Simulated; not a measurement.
# O3CrHo, PBE: a self-consistent calculation at fixed positions

Program: an electronic-structure code (development build), plane waves with its own PAW datasets. The cell is a known structure type with other elements put in, at an estimated volume. It was generated, and needn't be a real material.

## Input

Lengths are in Å, energies in eV and positions fractional. Keys for the starting density, mixing and convergence are left out.

```yaml
crystal:
  lattice:
    - [3.786865, 0.0, 0.0]
    - [0.0, 3.786865, 0.0]
    - [0.0, 0.0, 3.786865]
  atoms:
    - { symbol: O, position: [0.5, 0.5, 0.0] }
    - { symbol: O, position: [0.0, 0.5, 0.5] }
    - { symbol: O, position: [0.5, 0.0, 0.5] }
    - { symbol: Cr, position: [0.5, 0.5, 0.5] }
    - { symbol: Ho, position: [0.0, 0.0, 0.0] }
kpoints:
  mp_grid: { grid: [5, 5, 5], shift: [0.0, 0.0, 0.0] }
magnetization:
  spin_polarized: false
scf:
  occupations: { method: methfessel_paxton, width: 0.0156 }
  lower_state_search: "off"
hamiltonian:
  pseudopotentials: { kind: paw }
  xc: pbe
basis:
  ecutwfc: 420
```

## Result

- Free energy: -16401.1078 eV per cell, -3280.2216 eV per atom (its zero depends on the PAW datasets)
- Energy extrapolated to zero smearing: -16401.1074 eV per cell
- Valence electrons: 53
- k-points at the start of the run: 10
- Spin: not polarised

Electrons near each atom are the smooth valence density's integral over a sphere (radii in Å: O 0.95, Cr 1.40, Ho 1.40). The spheres may overlap, only waves up to 11 Å⁻¹ are summed, and the values aren't ionic charges.

| Atom | Electrons |
|---|---|
| O 1 | 5.74 |
| O 2 | 5.74 |
| O 3 | 5.74 |
| Cr 4 | 15.00 |
| Ho 5 | 18.85 |

Long-wave Fourier components of the smooth valence density, as the integral over the cell of the density times exp(-iG·r), in electrons:

| h k l | d, Å | Re | Im |
|---|---|---|---|
| 0 0 1 | 3.787 | -0.05 | 0.00 |
| 0 1 0 | 3.787 | -0.05 | 0.00 |
| 1 0 0 | 3.787 | -0.05 | 0.00 |
| 0 1 1 | 2.678 | 17.0 | 0.00 |
| 0 1 -1 | 2.678 | 17.0 | 0.00 |
| 1 0 1 | 2.678 | 17.0 | 0.00 |
| 1 0 -1 | 2.678 | 17.0 | 0.00 |
| 1 1 0 | 2.678 | 17.0 | 0.00 |
| 1 -1 0 | 2.678 | 17.0 | 0.00 |
| 1 1 1 | 2.186 | 13.4 | 0.00 |
| 1 1 -1 | 2.186 | 13.4 | 0.00 |
| 1 -1 1 | 2.186 | 13.4 | 0.00 |
| 1 -1 -1 | 2.186 | 13.4 | 0.00 |
| 0 0 2 | 1.893 | 23.3 | 0.00 |

This state isn't known to be the ground state. Spin polarisation was switched off, and a magnetic state may lie much lower.
